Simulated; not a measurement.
# BiN2Th2, BLYP: a self-consistent calculation at fixed positions

Program: an electronic-structure code (development build), plane waves with its own PAW datasets. The cell is strained, with displaced atoms. It was generated, and needn't be a real material.

## Input

Lengths are in Å, energies in eV and positions fractional. Keys for the starting density, mixing and convergence are left out.

```yaml
crystal:
  lattice:
    - [-0.084692, 4.057151, -0.002204]
    - [4.127111, -0.084692, -0.097616]
    - [2.184343, 1.989913, -7.145264]
  atoms:
    - { symbol: Bi, position: [0.006347, 0.99925, 0.99266] }
    - { symbol: "N", position: [0.263778, 0.757828, 0.490872] }
    - { symbol: "N", position: [0.73541, 0.258456, 0.475826] }
    - { symbol: Th, position: [0.350563, 0.313231, 0.312127] }
    - { symbol: Th, position: [0.620605, 0.671008, 0.693528] }
kpoints:
  mp_grid: { grid: [5, 5, 3], shift: [0.5, 0.5, 0.5] }
magnetization:
  spin_polarized: false
scf:
  occupations: { method: fermi_dirac }
  lower_state_search: "off"
hamiltonian:
  pseudopotentials: { kind: paw }
  xc: blyp
basis:
  ecutwfc: 420
```

## Result

- Free energy: -39733.5369 eV per cell, -7946.7074 eV per atom (its zero depends on the PAW datasets)
- Energy extrapolated to zero smearing: -39733.4788 eV per cell
- Valence electrons: 49
- k-points at the start of the run: 38
- Spin: not polarised

Electrons near each atom are the smooth valence density's integral over a sphere (radii in Å: Bi 1.40, N 1.02, Th 1.40). The spheres may overlap, only waves up to 11 Å⁻¹ are summed, and the values aren't ionic charges.

| Atom | Electrons |
|---|---|
| Bi 1 | 12.98 |
| N 2 | 4.90 |
| N 3 | 4.90 |
| Th 4 | 8.70 |
| Th 5 | 8.53 |

Long-wave Fourier components of the smooth valence density, as the integral over the cell of the density times exp(-iG·r), in electrons:

| h k l | d, Å | Re | Im |
|---|---|---|---|
| 0 0 1 | 7.090 | -3.34 | -0.30 |
| 0 1 1 | 4.008 | 1.61 | 0.27 |
| 0 1 0 | 3.909 | 5.05 | -0.24 |
| 1 0 1 | 3.901 | 5.95 | -0.18 |
| 1 0 0 | 3.896 | 1.65 | -1.15 |
| 0 0 2 | 3.545 | 9.52 | 2.83 |
| 0 1 2 | 3.180 | 17.2 | 1.07 |
| 1 0 2 | 3.081 | 14.9 | 0.62 |
| 1 0 -1 | 3.074 | 16.0 | 0.07 |
| 0 1 -1 | 3.037 | 16.2 | 0.12 |
| 1 -1 0 | 2.952 | 8.02 | -0.44 |
| 1 1 1 | 2.832 | 7.52 | 0.55 |
| 1 -1 -1 | 2.756 | 13.1 | -0.98 |
| 1 -1 1 | 2.695 | 9.50 | 0.91 |

This state isn't known to be the ground state.
